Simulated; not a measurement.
# Se2Tm6, PBE: a self-consistent calculation at fixed positions

Program: an electronic-structure code (development build), plane waves with its own PAW datasets. The cell is a known structure type with other elements put in, at an estimated volume. It was generated, and needn't be a real material.

## Input

Lengths are in Å, energies in eV and positions fractional. Keys for the starting density, mixing and convergence are left out.

```yaml
crystal:
  lattice:
    - [2.69388303, 4.66593812, 0.0]
    - [-2.69388303, 4.66593812, 0.0]
    - [0.0, 0.0, 9.59162421]
  atoms:
    - { symbol: Se, position: [0.3333, 0.3334, 0.25] }
    - { symbol: Se, position: [0.6666, 0.6667, 0.75] }
    - { symbol: Tm, position: [0.0, 0.0, 0.25] }
    - { symbol: Tm, position: [0.0, 0.0, 0.75] }
    - { symbol: Tm, position: [0.3333, 0.3334, 0.597] }
    - { symbol: Tm, position: [0.6666, 0.6667, 0.097] }
    - { symbol: Tm, position: [0.3333, 0.3334, 0.903] }
    - { symbol: Tm, position: [0.6667, 0.6667, 0.403] }
kpoints:
  mp_grid: { grid: [4, 4, 2], shift: [0.0, 0.0, 0.5] }
magnetization:
  spin_polarized: true
scf:
  occupations: { method: gaussian, width: 0.0715 }
hamiltonian:
  pseudopotentials: { kind: paw }
  xc: pbe
basis:
  ecutwfc: 420
```

## Result

- Free energy: -88410.0532 eV per cell, -11051.2566 eV per atom (its zero depends on the PAW datasets)
- Energy extrapolated to zero smearing: -88409.9575 eV per cell
- Valence electrons: 170
- k-points at the start of the run: 16
- Spin: collinear
- Total spin moment of the cell: about 0.0 μB

Electrons near each atom are the smooth valence density's integral over a sphere (radii in Å: Se 1.40, Tm 1.40). The spheres may overlap, only waves up to 11 Å⁻¹ are summed, and the values aren't ionic charges. The spin moments are the program's own, from other spheres that don't overlap.

| Atom | Electrons | Spin moment, μB |
|---|---|---|
| Se 1 | 14.92 | 0.01 |
| Se 2 | 14.92 | -0.01 |
| Tm 3 | 20.83 | 1.18 |
| Tm 4 | 20.83 | -1.18 |
| Tm 5 | 20.86 | -1.15 |
| Tm 6 | 20.86 | 1.15 |
| Tm 7 | 20.86 | -1.14 |
| Tm 8 | 20.86 | 1.14 |

Long-wave Fourier components of the smooth valence density, as its integral over the cell times exp(-iG·r), in electrons:

| h k l | d, Å | Re | Im |
|---|---|---|---|
| 0 0 2 | 4.796 | -39.1 | 0.00 |
| 0 1 0 | 4.666 | -13.3 | 0.02 |
| 1 0 0 | 4.666 | -13.3 | -0.01 |
| 1 1 0 | 4.666 | -13.3 | 0.01 |
| 0 1 1 | 4.196 | 14.2 | 0.00 |
| 0 1 -1 | 4.196 | -14.2 | 0.00 |
| 1 0 1 | 4.196 | 14.2 | -0.01 |
| 1 0 -1 | 4.196 | -14.2 | 0.00 |
| 1 1 1 | 4.196 | -14.2 | 0.00 |
| 1 1 -1 | 4.196 | 14.2 | -0.01 |
| 0 1 2 | 3.344 | -33.0 | 0.00 |
| 0 1 -2 | 3.344 | -33.0 | 0.00 |
| 1 0 2 | 3.344 | -33.0 | 0.01 |
| 1 0 -2 | 3.344 | -33.0 | -0.01 |

A later search on this cell and these settings reached a state 2.0 meV per atom lower, so the state above isn't the ground state. An open f shell has many self-consistent states, and a run often ends in a higher one.
